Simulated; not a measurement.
# Ir3CeB2, PBEsol: a self-consistent calculation at fixed positions

Program: an electronic-structure code (development build), plane waves with its own PAW datasets. The cell is a known structure type with other elements put in, at an estimated volume. It was generated, and needn't be a real material.

## Input

Lengths are in Å, energies in eV and positions fractional. Keys for the starting density, mixing and convergence are left out.

```yaml
crystal:
  lattice:
    - [2.769974, 4.797736, 0.0]
    - [-2.769974, 4.797736, 0.0]
    - [0.0, 0.0, 3.282283]
  atoms:
    - { symbol: Ir, position: [0.5, 0.5, 0.5] }
    - { symbol: Ir, position: [0.5, 0.0, 0.5] }
    - { symbol: Ir, position: [0.0, 0.5, 0.5] }
    - { symbol: Ce, position: [0.0, 0.0, 0.0] }
    - { symbol: B, position: [0.3333, 0.3334, 0.0] }
    - { symbol: B, position: [0.6666, 0.6667, 0.0] }
kpoints:
  mp_grid: { grid: [4, 4, 6], shift: [0.0, 0.0, 0.0] }
magnetization:
  spin_polarized: false
scf:
  occupations: { method: fermi_dirac, width: 0.011 }
  lower_state_search: "off"
hamiltonian:
  pseudopotentials: { kind: paw }
  xc: pbesol
basis:
  ecutwfc: 420
```

## Result

- Free energy: -42190.8569 eV per cell, -7031.8095 eV per atom (its zero depends on the PAW datasets)
- Energy extrapolated to zero smearing: -42190.8556 eV per cell
- Valence electrons: 69
- k-points at the start of the run: 28
- Spin: not polarised

Electrons near each atom are the smooth valence density's integral over a sphere (radii in Å: Ir 1.40, Ce 1.40, B 1.15). The spheres may overlap, only waves up to 11 Å⁻¹ are summed, and the values aren't ionic charges.

| Atom | Electrons |
|---|---|
| Ir 1 | 16.15 |
| Ir 2 | 16.15 |
| Ir 3 | 16.15 |
| Ce 4 | 9.33 |
| B 5 | 2.89 |
| B 6 | 2.89 |

Long-wave Fourier components of the smooth valence density, as its integral over the cell times exp(-iG·r), in electrons:

| h k l | d, Å | Re | Im |
|---|---|---|---|
| 1 1 0 | 4.798 | -7.82 | 0.00 |
| 0 1 0 | 4.798 | -7.82 | 0.00 |
| 1 0 0 | 4.798 | -7.82 | 0.00 |
| 0 0 1 | 3.282 | -24.0 | 0.00 |
| 1 2 0 | 2.770 | -3.17 | 0.00 |
| 2 1 0 | 2.770 | -3.17 | 0.00 |
| 1 -1 0 | 2.770 | -3.17 | 0.00 |
| 1 1 1 | 2.709 | 11.5 | 0.00 |
| 1 1 -1 | 2.709 | 11.5 | 0.00 |
| 0 1 1 | 2.709 | 11.5 | 0.00 |
| 0 1 -1 | 2.709 | 11.5 | 0.00 |
| 1 0 1 | 2.709 | 11.5 | 0.00 |
| 1 0 -1 | 2.709 | 11.5 | 0.00 |
| 2 2 0 | 2.399 | 24.7 | 0.00 |

This state isn't known to be the ground state.
